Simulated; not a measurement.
# CaAu2Ge2, PBE: a self-consistent calculation at fixed positions

Program: an electronic-structure code (development build), plane waves with its own PAW datasets. The cell is strained, with displaced atoms. It was generated, and needn't be a real material.

## Input

Lengths are in Å, energies in eV and positions fractional. Keys for the starting density, mixing and convergence are left out.

```yaml
crystal:
  lattice:
    - [0.020433, 4.380485, 0.008023]
    - [4.406748, 0.020433, -0.001623]
    - [2.215465, 2.191195, -5.080668]
  atoms:
    - { symbol: Ca, position: [0.004139, 0.975779, 0.990305] }
    - { symbol: Au, position: [0.721985, 0.216444, 0.523727] }
    - { symbol: Au, position: [0.199795, 0.744411, 0.52068] }
    - { symbol: Ge, position: [0.376262, 0.417412, 0.216828] }
    - { symbol: Ge, position: [0.623419, 0.596878, 0.763391] }
kpoints:
  mp_grid: { grid: [5, 5, 4], shift: [0.0, 0.5, 0.5] }
magnetization:
  spin_polarized: false
scf:
  occupations: { method: fermi_dirac }
  lower_state_search: "off"
hamiltonian:
  pseudopotentials: { kind: paw }
  xc: pbe
basis:
  ecutwfc: 420
```

## Result

- Free energy: -36707.1806 eV per cell, -7341.4361 eV per atom (its zero depends on the PAW datasets)
- Energy extrapolated to zero smearing: -36707.1501 eV per cell
- Valence electrons: 76
- k-points at the start of the run: 50
- Spin: not polarised

Electrons near each atom are the smooth valence density's integral over a sphere (radii in Å: Ca 1.40, Au 1.40, Ge 1.40). The spheres may overlap, only waves up to 11 Å⁻¹ are summed, and the values aren't ionic charges.

| Atom | Electrons |
|---|---|
| Ca 1 | 8.42 |
| Au 2 | 17.99 |
| Au 3 | 18.01 |
| Ge 4 | 13.11 |
| Ge 5 | 13.41 |

Long-wave Fourier components of the smooth valence density, as its integral over the cell times exp(-iG·r), in electrons:

| h k l | d, Å | Re | Im |
|---|---|---|---|
| 0 0 1 | 5.084 | -20.1 | 5.12 |
| 0 1 1 | 4.044 | -10.1 | 1.28 |
| 0 1 0 | 4.042 | -9.52 | 2.20 |
| 1 0 0 | 4.028 | -7.08 | 0.26 |
| 1 0 1 | 4.018 | -13.1 | -1.12 |
| 1 1 1 | 3.121 | 1.73 | -4.10 |
| 1 -1 0 | 3.092 | 1.23 | -3.07 |
| 0 1 2 | 2.688 | 18.0 | 2.09 |
| 0 1 -1 | 2.686 | 10.3 | -0.85 |
| 1 0 -1 | 2.685 | 14.4 | -1.57 |
| 1 0 2 | 2.676 | 15.4 | 1.50 |
| 1 1 0 | 2.662 | 28.5 | 7.98 |
| 1 1 2 | 2.657 | 26.6 | 3.20 |
| 1 -1 -1 | 2.646 | 23.4 | 4.16 |

This state isn't known to be the ground state.
